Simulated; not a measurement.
# Er4In2, LDA: a self-consistent calculation at fixed positions

Program: an electronic-structure code (development build), plane waves with its own PAW datasets. The cell is a slab in vacuum. It was generated, and needn't be a real material.

## Input

Lengths are in Å, energies in eV and positions fractional. Keys for the starting density, mixing and convergence are left out.

```yaml
crystal:
  lattice:
    - [5.210803, 0.0, 0.0]
    - [2.533849, -4.690313, 0.0]
    - [0.0, 0.0, 14.267844]
  atoms:
    - { symbol: Er, position: [0.076484, 0.004028, 0.407595] }
    - { symbol: Er, position: [0.037845, 0.99323, 0.17165] }
    - { symbol: Er, position: [0.381173, 0.312128, 0.273378] }
    - { symbol: Er, position: [0.70352, 0.634679, 0.053566] }
    - { symbol: In, position: [0.311145, 0.293533, 0.057497] }
    - { symbol: In, position: [0.659372, 0.671974, 0.286863] }
kpoints:
  mp_grid: { grid: [4, 4, 1], shift: [0.0, 0.5, 0.0] }
magnetization:
  spin_polarized: false
scf:
  occupations: { method: fermi_dirac, width: 0.0552 }
hamiltonian:
  pseudopotentials: { kind: paw }
  xc: lda
basis:
  ecutwfc: 420
```

## Result

- Free energy: -58360.3714 eV per cell, -9726.7286 eV per atom (its zero depends on the PAW datasets)
- Energy extrapolated to zero smearing: -58359.8664 eV per cell
- Valence electrons: 114
- k-points at the start of the run: 8
- Spin: not polarised

Electrons near each atom are the smooth valence density's integral over a sphere (radii in Å: Er 1.40, In 1.40). The spheres may overlap, only waves up to 11 Å⁻¹ are summed, and the values aren't ionic charges.

| Atom | Electrons |
|---|---|
| Er 1 | 19.97 |
| Er 2 | 20.05 |
| Er 3 | 20.10 |
| Er 4 | 20.03 |
| In 5 | 11.62 |
| In 6 | 11.61 |

Long-wave Fourier components of the smooth valence density, as its integral over the cell times exp(-iG·r), in electrons:

| h k l | d, Å | Re | Im |
|---|---|---|---|
| 0 0 1 | 14.268 | 18.3 | -75.9 |
| 0 0 2 | 7.134 | -8.54 | -7.49 |
| 0 0 3 | 4.756 | 13.9 | -16.4 |
| 0 1 0 | 4.690 | 9.68 | -3.78 |
| 1 0 0 | 4.585 | 5.72 | -8.44 |
| 1 1 0 | 4.526 | 4.57 | -13.1 |
| 0 1 1 | 4.456 | -24.0 | -4.74 |
| 0 1 -1 | 4.456 | -11.6 | 13.8 |
| 1 0 1 | 4.365 | -19.4 | 9.13 |
| 1 0 -1 | 4.365 | -0.45 | 14.5 |
| 1 1 1 | 4.314 | -21.2 | -10.4 |
| 1 1 -1 | 4.314 | -15.9 | 3.68 |
| 0 1 2 | 3.919 | 0.54 | 16.5 |
| 0 1 -2 | 3.919 | -7.02 | 3.76 |

This state isn't known to be the ground state.
